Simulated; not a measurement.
# Zr2Ge4, a composed functional: a self-consistent calculation at fixed positions

Program: an electronic-structure code (development build), plane waves with its own PAW datasets. The cell is a known structure type with other elements put in, then strained and with its atoms displaced. It was generated, and needn't be a real material.

## Input

Lengths are in Å, energies in eV and positions fractional. Keys for the starting density, mixing and convergence are left out.

```yaml
crystal:
  lattice:
    - [3.713557, 0.092976, 0.061523]
    - [1.673966, -7.437273, 0.052495]
    - [-0.060949, 0.01095, -3.779419]
  atoms:
    - { symbol: Zr, position: [0.135608, 0.797668, 0.744186] }
    - { symbol: Zr, position: [0.904003, 0.206654, 0.265422] }
    - { symbol: Ge, position: [0.765262, 0.503486, 0.752676] }
    - { symbol: Ge, position: [0.229826, 0.501553, 0.245045] }
    - { symbol: Ge, position: [0.424982, 0.114272, 0.748186] }
    - { symbol: Ge, position: [0.557422, 0.878929, 0.262937] }
kpoints:
  mp_grid: { grid: [5, 3, 5], shift: [0.5, 0.5, 0.5] }
magnetization:
  spin_polarized: false
scf:
  occupations: { method: gaussian, width: 0.0107 }
  lower_state_search: "off"
hamiltonian:
  pseudopotentials: { kind: paw }
  xc: { exchange: r2scan, correlation: pbe }
basis:
  ecutwfc: 500
```

## Result

- Free energy: -25601.6882 eV per cell, -4266.9480 eV per atom (its zero depends on the PAW datasets)
- Energy extrapolated to zero smearing: -25601.6882 eV per cell
- Valence electrons: 80
- k-points at the start of the run: 38
- Spin: not polarised

Electrons near each atom are the smooth valence density's integral over a sphere (radii in Å: Zr 1.40, Ge 1.40). The spheres may overlap, only waves up to 11 Å⁻¹ are summed, and the values aren't ionic charges.

| Atom | Electrons |
|---|---|
| Zr 1 | 10.16 |
| Zr 2 | 10.14 |
| Ge 3 | 13.15 |
| Ge 4 | 13.16 |
| Ge 5 | 13.32 |
| Ge 6 | 13.34 |

Long-wave Fourier components of the smooth valence density, as its integral over the cell times exp(-iG·r), in electrons:

| h k l | d, Å | Re | Im |
|---|---|---|---|
| 0 1 0 | 7.477 | -0.89 | 0.74 |
| 0 0 1 | 3.778 | -1.52 | 0.09 |
| 0 2 0 | 3.738 | 11.1 | -0.25 |
| 1 0 0 | 3.642 | -6.47 | -2.43 |
| 1 1 0 | 3.559 | -10.6 | -3.20 |
| 0 1 -1 | 3.381 | -2.40 | -0.61 |
| 0 1 1 | 3.362 | -0.47 | 0.41 |
| 1 -1 0 | 3.049 | -15.1 | 0.23 |
| 1 2 0 | 2.907 | -9.83 | -0.47 |
| 0 2 -1 | 2.667 | -11.8 | -1.39 |
| 1 0 -1 | 2.663 | 4.29 | 0.26 |
| 0 2 1 | 2.648 | 13.7 | 0.39 |
| 1 1 -1 | 2.634 | -6.77 | 0.34 |
| 1 0 1 | 2.583 | -3.82 | -1.15 |

This state isn't known to be the ground state.
